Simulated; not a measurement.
# Mo3Ge3Rh3, a composed functional: a self-consistent calculation at fixed positions

Program: an electronic-structure code (development build), plane waves with its own PAW datasets. The cell is a known structure type with other elements put in, at an estimated volume. It was generated, and needn't be a real material.

## Input

Lengths are in Å, energies in eV and positions fractional. Keys for the starting density, mixing and convergence are left out.

```yaml
crystal:
  lattice:
    - [3.396666, 5.883196, 0.0]
    - [-3.396666, 5.883196, 0.0]
    - [0.0, 0.0, 3.305974]
  atoms:
    - { symbol: Mo, position: [0.40152, 0.59848, 0.0] }
    - { symbol: Mo, position: [0.59848, 0.0, 0.0] }
    - { symbol: Mo, position: [0.0, 0.40152, 0.0] }
    - { symbol: Ge, position: [0.73417, 0.26583, 0.5] }
    - { symbol: Ge, position: [0.26583, 0.0, 0.5] }
    - { symbol: Ge, position: [0.0, 0.73417, 0.5] }
    - { symbol: Rh, position: [0.3333, 0.3334, 0.5] }
    - { symbol: Rh, position: [0.6667, 0.6666, 0.5] }
    - { symbol: Rh, position: [0.0, 0.0, 0.0] }
kpoints:
  mp_grid: { grid: [3, 3, 5], shift: [0.0, 0.0, 0.0] }
magnetization:
  spin_polarized: false
scf:
  occupations: { method: tetrahedron }
  lower_state_search: "off"
hamiltonian:
  pseudopotentials: { kind: paw }
  xc: { exchange: { pbe: 0.38, rpbe: 0.62 }, correlation: pbe }
basis:
  ecutwfc: 420
```

## Result

- Free energy: -46998.1182 eV per cell, -5222.0131 eV per atom (its zero depends on the PAW datasets)
- Valence electrons: 135
- k-points at the start of the run: 12
- Spin: not polarised

Electrons near each atom are the smooth valence density's integral over a sphere (radii in Å: Mo 1.40, Ge 1.40, Rh 1.40). The spheres may overlap, only waves up to 11 Å⁻¹ are summed, and the values aren't ionic charges.

| Atom | Electrons |
|---|---|
| Mo 1 | 12.67 |
| Mo 2 | 12.67 |
| Mo 3 | 12.67 |
| Ge 4 | 13.42 |
| Ge 5 | 13.42 |
| Ge 6 | 13.42 |
| Rh 7 | 16.78 |
| Rh 8 | 16.78 |
| Rh 9 | 16.84 |

Long-wave Fourier components of the smooth valence density, as its integral over the cell times exp(-iG·r), in electrons:

| h k l | d, Å | Re | Im |
|---|---|---|---|
| 0 1 0 | 5.883 | 2.51 | 0.00 |
| 1 1 0 | 5.883 | 2.53 | 0.00 |
| 1 0 0 | 5.883 | 2.53 | 0.00 |
| 1 2 0 | 3.397 | 11.9 | -4.29 |
| 1 -1 0 | 3.397 | 11.9 | -4.29 |
| 2 1 0 | 3.397 | 11.9 | 4.29 |
| 0 0 1 | 3.306 | -16.7 | 0.00 |
| 0 2 0 | 2.942 | 3.32 | 0.00 |
| 2 2 0 | 2.942 | 3.29 | 0.00 |
| 2 0 0 | 2.942 | 3.29 | 0.00 |
| 0 1 1 | 2.882 | 8.51 | 0.00 |
| 0 1 -1 | 2.882 | 8.51 | 0.00 |
| 1 0 1 | 2.882 | 8.50 | 0.00 |
| 1 0 -1 | 2.882 | 8.50 | 0.00 |

This state isn't known to be the ground state.
